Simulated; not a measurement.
# Pb2S4N4C4, r2SCAN: a self-consistent calculation at fixed positions

Program: an electronic-structure code (development build), plane waves with its own PAW datasets. The cell is strained, with displaced atoms. It was generated, and needn't be a real material.

## Input

Lengths are in Å, energies in eV and positions fractional. Keys for the starting density, mixing and convergence are left out.

```yaml
crystal:
  lattice:
    - [4.756822, 3.218477, 0.01413]
    - [4.767933, -3.234832, 0.028666]
    - [0.350715, 0.017547, -8.010124]
  atoms:
    - { symbol: Pb, position: [0.896088, 0.10565, 0.752642] }
    - { symbol: Pb, position: [0.102233, 0.909733, 0.244042] }
    - { symbol: S, position: [0.773283, 0.652491, 0.6709] }
    - { symbol: S, position: [0.341152, 0.236488, 0.837692] }
    - { symbol: S, position: [0.228642, 0.347531, 0.336172] }
    - { symbol: S, position: [0.648348, 0.787004, 0.173402] }
    - { symbol: "N", position: [0.291943, 0.819498, 0.560821] }
    - { symbol: "N", position: [0.159259, 0.715888, 0.948226] }
    - { symbol: "N", position: [0.712612, 0.17115, 0.455007] }
    - { symbol: "N", position: [0.812902, 0.278729, 0.051944] }
    - { symbol: C, position: [0.493171, 0.765263, 0.593538] }
    - { symbol: C, position: [0.256181, 0.501206, 0.910119] }
    - { symbol: C, position: [0.4943, 0.252316, 0.41499] }
    - { symbol: C, position: [0.754061, 0.501899, 0.099366] }
kpoints:
  mp_grid: { grid: [4, 4, 3], shift: [0.5, 0.5, 0.5] }
magnetization:
  spin_polarized: false
scf:
  occupations: { method: fermi_dirac }
  lower_state_search: "off"
hamiltonian:
  pseudopotentials: { kind: paw }
  xc: r2scan
basis:
  ecutwfc: 500
```

## Result

- Free energy: -30008.9480 eV per cell, -2143.4963 eV per atom (its zero depends on the PAW datasets)
- Energy extrapolated to zero smearing: -30008.9480 eV per cell
- Valence electrons: 88
- k-points at the start of the run: 24
- Spin: not polarised

Electrons near each atom are the smooth valence density's integral over a sphere (radii in Å: Pb 1.40, S 1.32, N 1.02, C 1.06). The spheres may overlap, only waves up to 11 Å⁻¹ are summed, and the values aren't ionic charges.

| Atom | Electrons |
|---|---|
| Pb 1 | 11.78 |
| Pb 2 | 11.77 |
| S 3 | 5.69 |
| S 4 | 5.86 |
| S 5 | 5.80 |
| S 6 | 5.63 |
| N 7 | 5.47 |
| N 8 | 5.29 |
| N 9 | 5.24 |
| N 10 | 5.12 |
| C 11 | 5.07 |
| C 12 | 4.91 |
| C 13 | 4.80 |
| C 14 | 4.47 |

Long-wave Fourier components of the smooth valence density, as the integral over the cell of the density times exp(-iG·r), in electrons:

| h k l | d, Å | Re | Im |
|---|---|---|---|
| 0 0 1 | 8.012 | 0.51 | 0.42 |
| 0 1 0 | 5.350 | 10.1 | -0.79 |
| 1 0 0 | 5.332 | 8.96 | 0.08 |
| 1 1 0 | 4.759 | 18.4 | 0.31 |
| 1 0 1 | 4.493 | 3.18 | 0.09 |
| 0 1 1 | 4.487 | -2.32 | -0.71 |
| 0 1 -1 | 4.412 | -11.2 | 0.83 |
| 1 0 -1 | 4.387 | 13.0 | -0.14 |
| 1 1 1 | 4.164 | 0.37 | 1.01 |
| 1 1 -1 | 4.023 | 1.32 | 0.25 |
| 0 0 2 | 4.006 | -8.95 | -0.79 |
| 1 0 2 | 3.243 | 0.38 | 0.00 |
| 0 1 2 | 3.235 | 1.53 | -1.43 |
| 1 -1 0 | 3.227 | -0.62 | 0.48 |

This state isn't known to be the ground state.
